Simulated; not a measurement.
# NaLi5Si4, a composed functional: a self-consistent calculation at fixed positions

Program: an electronic-structure code (development build), plane waves with its own PAW datasets. The cell is a known structure type with other elements put in, then strained and with its atoms displaced. It was generated, and needn't be a real material.

## Input

Lengths are in Å, energies in eV and positions fractional. Keys for the starting density, mixing and convergence are left out.

```yaml
crystal:
  lattice:
    - [4.250523, -0.018208, -0.240361]
    - [-2.14103, 3.589166, 0.107062]
    - [-2.670095, 1.168453, 9.837703]
  atoms:
    - { symbol: Na, position: [0.522101, 0.503002, 0.488738] }
    - { symbol: Li, position: [0.591113, 0.393435, 0.779572] }
    - { symbol: Li, position: [0.955497, 0.061704, 0.820431] }
    - { symbol: Si, position: [0.774867, 0.220761, 0.2974] }
    - { symbol: Si, position: [0.688018, 0.333864, 0.03537] }
    - { symbol: Li, position: [0.842505, 0.121638, 0.564884] }
    - { symbol: Si, position: [0.21118, 0.797053, 0.655093] }
    - { symbol: Li, position: [0.056214, 0.956591, 0.177476] }
    - { symbol: Si, position: [0.316451, 0.709753, 0.943104] }
    - { symbol: Li, position: [0.12806, 0.850973, 0.417998] }
kpoints:
  mp_grid: { grid: [5, 5, 2], shift: [0.0, 0.5, 0.0] }
magnetization:
  spin_polarized: false
scf:
  occupations: { method: gaussian, width: 0.0114 }
  lower_state_search: "off"
hamiltonian:
  pseudopotentials: { kind: paw }
  xc:
    exchange: { pbe: { weight: 1.0, kappa: 0.833, mu: 0.17 } }
    correlation: pbe
basis:
  ecutwfc: 420
```

## Result

- Free energy: -5008.6550 eV per cell, -500.8655 eV per atom (its zero depends on the PAW datasets)
- Energy extrapolated to zero smearing: -5008.6549 eV per cell
- Valence electrons: 40
- k-points at the start of the run: 26
- Spin: not polarised

Electrons near each atom are the smooth valence density's integral over a sphere (radii in Å: Na 1.40, Li 1.40, Si 1.40). The spheres may overlap, only waves up to 11 Å⁻¹ are summed, and the values aren't ionic charges.

| Atom | Electrons |
|---|---|
| Na 1 | 8.59 |
| Li 2 | 3.02 |
| Li 3 | 2.90 |
| Si 4 | 3.15 |
| Si 5 | 3.24 |
| Li 6 | 3.11 |
| Si 7 | 3.29 |
| Li 8 | 2.82 |
| Si 9 | 3.19 |
| Li 10 | 3.14 |

Long-wave Fourier components of the smooth valence density, as its integral over the cell times exp(-iG·r), in electrons:

| h k l | d, Å | Re | Im |
|---|---|---|---|
| 0 0 1 | 9.676 | -7.02 | 1.88 |
| 0 0 2 | 4.838 | 6.28 | 1.80 |
| 1 -1 -1 | 3.671 | -4.25 | 0.24 |
| 1 0 -1 | 3.605 | 4.40 | 0.79 |
| 0 1 0 | 3.556 | -2.54 | -0.97 |
| 1 0 0 | 3.556 | -2.86 | 2.17 |
| 1 -1 0 | 3.471 | 5.33 | -3.25 |
| 0 1 1 | 3.469 | 4.84 | -1.86 |
| 1 -1 -2 | 3.395 | 3.76 | -0.48 |
| 0 0 3 | 3.225 | -8.10 | -1.70 |
| 1 0 -2 | 3.224 | -7.40 | 1.49 |
| 0 1 -1 | 3.221 | 3.83 | 0.12 |
| 1 0 1 | 3.122 | 4.01 | -1.96 |
| 0 1 2 | 3.036 | -7.32 | -0.06 |

This state isn't known to be the ground state.
